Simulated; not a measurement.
# KScS2, r2SCAN: a self-consistent calculation at fixed positions

Program: an electronic-structure code (development build), plane waves with its own PAW datasets. The cell is disordered. It was generated, and needn't be a real material.

## Input

Lengths are in Å, energies in eV and positions fractional. Keys for the starting density, mixing and convergence are left out.

```yaml
crystal:
  lattice:
    - [5.316841, -0.136528, -0.473706]
    - [1.102126, 3.522102, 0.538917]
    - [1.644832, 0.144358, 5.348282]
  atoms:
    - { symbol: K, position: [0.339399, 0.818038, 0.888807] }
    - { symbol: Sc, position: [0.953434, 0.585661, 0.563266] }
    - { symbol: S, position: [0.570698, 0.430225, 0.356547] }
    - { symbol: S, position: [0.759555, 0.088586, 0.030857] }
kpoints:
  mp_grid: { grid: [4, 5, 4], shift: [0.5, 0.0, 0.5] }
magnetization:
  spin_polarized: false
scf:
  occupations: { method: methfessel_paxton, width: 0.0331 }
  lower_state_search: "off"
hamiltonian:
  pseudopotentials: { kind: paw }
  xc: r2scan
basis:
  ecutwfc: 500
```

## Result

- Free energy: -5496.5442 eV per cell, -1374.1360 eV per atom (its zero depends on the PAW datasets)
- Energy extrapolated to zero smearing: -5496.5442 eV per cell
- Valence electrons: 32
- k-points at the start of the run: 40
- Spin: not polarised

Electrons near each atom are the smooth valence density's integral over a sphere (radii in Å: K 1.40, Sc 1.40, S 1.32). The spheres may overlap, only waves up to 11 Å⁻¹ are summed, and the values aren't ionic charges.

| Atom | Electrons |
|---|---|
| K 1 | 7.92 |
| Sc 2 | 9.19 |
| S 3 | 5.22 |
| S 4 | 5.22 |

Long-wave Fourier components of the smooth valence density, as its integral over the cell times exp(-iG·r), in electrons:

| h k l | d, Å | Re | Im |
|---|---|---|---|
| 0 0 1 | 5.357 | -0.87 | 3.50 |
| 1 0 0 | 5.099 | 0.56 | 3.21 |
| 1 0 1 | 4.012 | -2.32 | 0.13 |
| 0 1 0 | 3.526 | -3.71 | 5.62 |
| 1 0 -1 | 3.440 | -10.2 | -6.13 |
| 0 1 1 | 3.273 | 5.54 | 0.90 |
| 1 1 0 | 3.249 | 1.38 | -0.59 |
| 1 1 1 | 3.220 | 10.6 | -5.63 |
| 0 1 -1 | 2.699 | 13.5 | -0.53 |
| 0 0 2 | 2.679 | 6.41 | 1.61 |
| 1 -1 0 | 2.644 | -7.82 | -3.37 |
| 2 0 0 | 2.550 | 2.22 | 5.93 |
| 1 0 2 | 2.536 | 8.16 | -5.63 |
| 1 1 -1 | 2.479 | 4.42 | -0.59 |

This state isn't known to be the ground state.
